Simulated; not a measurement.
# SrZn, BLYP: a self-consistent calculation at fixed positions

Program: an electronic-structure code (development build), plane waves with its own PAW datasets. The cell is a slab in vacuum. It was generated, and needn't be a real material.

## Input

Lengths are in Å, energies in eV and positions fractional. Keys for the starting density, mixing and convergence are left out.

```yaml
crystal:
  lattice:
    - [3.659541, 0.0, 0.0]
    - [-0.143582, -5.465048, 0.0]
    - [0.0, 0.0, 17.03902886]
  atoms:
    - { symbol: Sr, position: [0.496556, 0.224129, 0.49885472] }
    - { symbol: Zn, position: [0.96154, 0.758836, 0.50114528] }
kpoints:
  mp_grid: { grid: [5, 4, 1], shift: [0.5, 0.5, 0.0] }
magnetization:
  spin_polarized: false
scf:
  occupations: { method: methfessel_paxton, width: 0.0356 }
  lower_state_search: "off"
hamiltonian:
  pseudopotentials: { kind: paw }
  xc: blyp
efield:
  axis: 3
  dipole_correction: true
  amplitude: -0.03
basis:
  ecutwfc: 420
```

## Result

- Free energy: -6884.4773 eV per cell, -3442.2387 eV per atom (its zero depends on the PAW datasets)
- Energy extrapolated to zero smearing: -6884.4771 eV per cell
- Valence electrons: 22
- k-points at the start of the run: 10
- Spin: not polarised

Electrons near each atom are the smooth valence density's integral over a sphere (radii in Å: Sr 1.40, Zn 1.40). The spheres may overlap, only waves up to 11 Å⁻¹ are summed, and the values aren't ionic charges.

| Atom | Electrons |
|---|---|
| Sr 1 | 8.00 |
| Zn 2 | 11.03 |

Long-wave Fourier components of the smooth valence density, as its integral over the cell times exp(-iG·r), in electrons:

| h k l | d, Å | Re | Im |
|---|---|---|---|
| 0 0 1 | 17.039 | -21.5 | 0.02 |
| 0 0 2 | 8.520 | 20.2 | -0.05 |
| 0 0 3 | 5.680 | -18.4 | 0.07 |
| 0 1 0 | 5.465 | 1.79 | 3.43 |
| 0 1 1 | 5.204 | -1.88 | -3.46 |
| 0 1 -1 | 5.204 | -1.63 | -3.45 |
| 0 1 2 | 4.600 | 1.91 | 3.52 |
| 0 1 -2 | 4.600 | 1.43 | 3.51 |
| 0 0 4 | 4.260 | 16.5 | -0.10 |
| 0 1 3 | 3.938 | -1.87 | -3.61 |
| 0 1 -3 | 3.938 | -1.20 | -3.59 |
| 1 0 0 | 3.658 | 3.57 | 2.11 |
| 1 0 1 | 3.577 | -3.59 | -1.99 |
| 1 0 -1 | 3.577 | -3.56 | -2.19 |

This state isn't known to be the ground state.
